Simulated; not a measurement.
# Tl3Pt3, r2SCAN: a self-consistent calculation at fixed positions

Program: an electronic-structure code (development build), plane waves with its own PAW datasets. The cell is strained, with displaced atoms. It was generated, and needn't be a real material.

## Input

Lengths are in Å, energies in eV and positions fractional. Keys for the starting density, mixing and convergence are left out.

```yaml
crystal:
  lattice:
    - [2.79631, 4.861882, 0.002554]
    - [-2.811919, 4.870894, 0.003296]
    - [-0.000614, 0.002796, 4.646626]
  atoms:
    - { symbol: Tl, position: [0.465462, 0.51842, 0.949854] }
    - { symbol: Tl, position: [0.544648, 0.957193, 0.014742] }
    - { symbol: Tl, position: [0.003872, 0.515435, 0.991926] }
    - { symbol: Pt, position: [0.028823, 0.003776, 0.027745] }
    - { symbol: Pt, position: [0.315419, 0.346498, 0.48965] }
    - { symbol: Pt, position: [0.649848, 0.649978, 0.487137] }
kpoints:
  mp_grid: { grid: [4, 4, 4], shift: [0.5, 0.0, 0.5] }
magnetization:
  spin_polarized: false
scf:
  occupations: { method: fermi_dirac, width: 0.0459 }
  lower_state_search: "off"
hamiltonian:
  pseudopotentials: { kind: paw }
  xc: r2scan
basis:
  ecutwfc: 500
```

## Result

- Free energy: -71981.1290 eV per cell, -11996.8548 eV per atom (its zero depends on the PAW datasets)
- Energy extrapolated to zero smearing: -71981.1154 eV per cell
- Valence electrons: 93
- k-points at the start of the run: 32
- Spin: not polarised

Electrons near each atom are the smooth valence density's integral over a sphere (radii in Å: Tl 1.40, Pt 1.40). The spheres may overlap, only waves up to 11 Å⁻¹ are summed, and the values aren't ionic charges.

| Atom | Electrons |
|---|---|
| Tl 1 | 11.68 |
| Tl 2 | 11.61 |
| Tl 3 | 11.65 |
| Pt 4 | 16.96 |
| Pt 5 | 16.93 |
| Pt 6 | 16.96 |

Long-wave Fourier components of the smooth valence density, as its integral over the cell times exp(-iG·r), in electrons:

| h k l | d, Å | Re | Im |
|---|---|---|---|
| 1 1 0 | 4.866 | -7.65 | -2.16 |
| 0 1 0 | 4.866 | -12.4 | 4.22 |
| 1 0 0 | 4.853 | -9.26 | -3.89 |
| 0 0 1 | 4.647 | 13.7 | -1.99 |
| 1 1 1 | 3.363 | 12.5 | 1.92 |
| 0 1 1 | 3.362 | 18.1 | -0.96 |
| 0 1 -1 | 3.359 | 18.1 | 8.02 |
| 1 1 -1 | 3.359 | 14.4 | -0.84 |
| 1 0 1 | 3.357 | 17.0 | -2.89 |
| 1 0 -1 | 3.356 | 16.1 | 1.92 |
| 1 2 0 | 2.812 | 23.6 | -2.67 |
| 2 1 0 | 2.804 | 23.0 | -2.19 |
| 1 -1 0 | 2.804 | 24.5 | 5.35 |
| 2 2 0 | 2.433 | 12.7 | -6.42 |

This state isn't known to be the ground state.
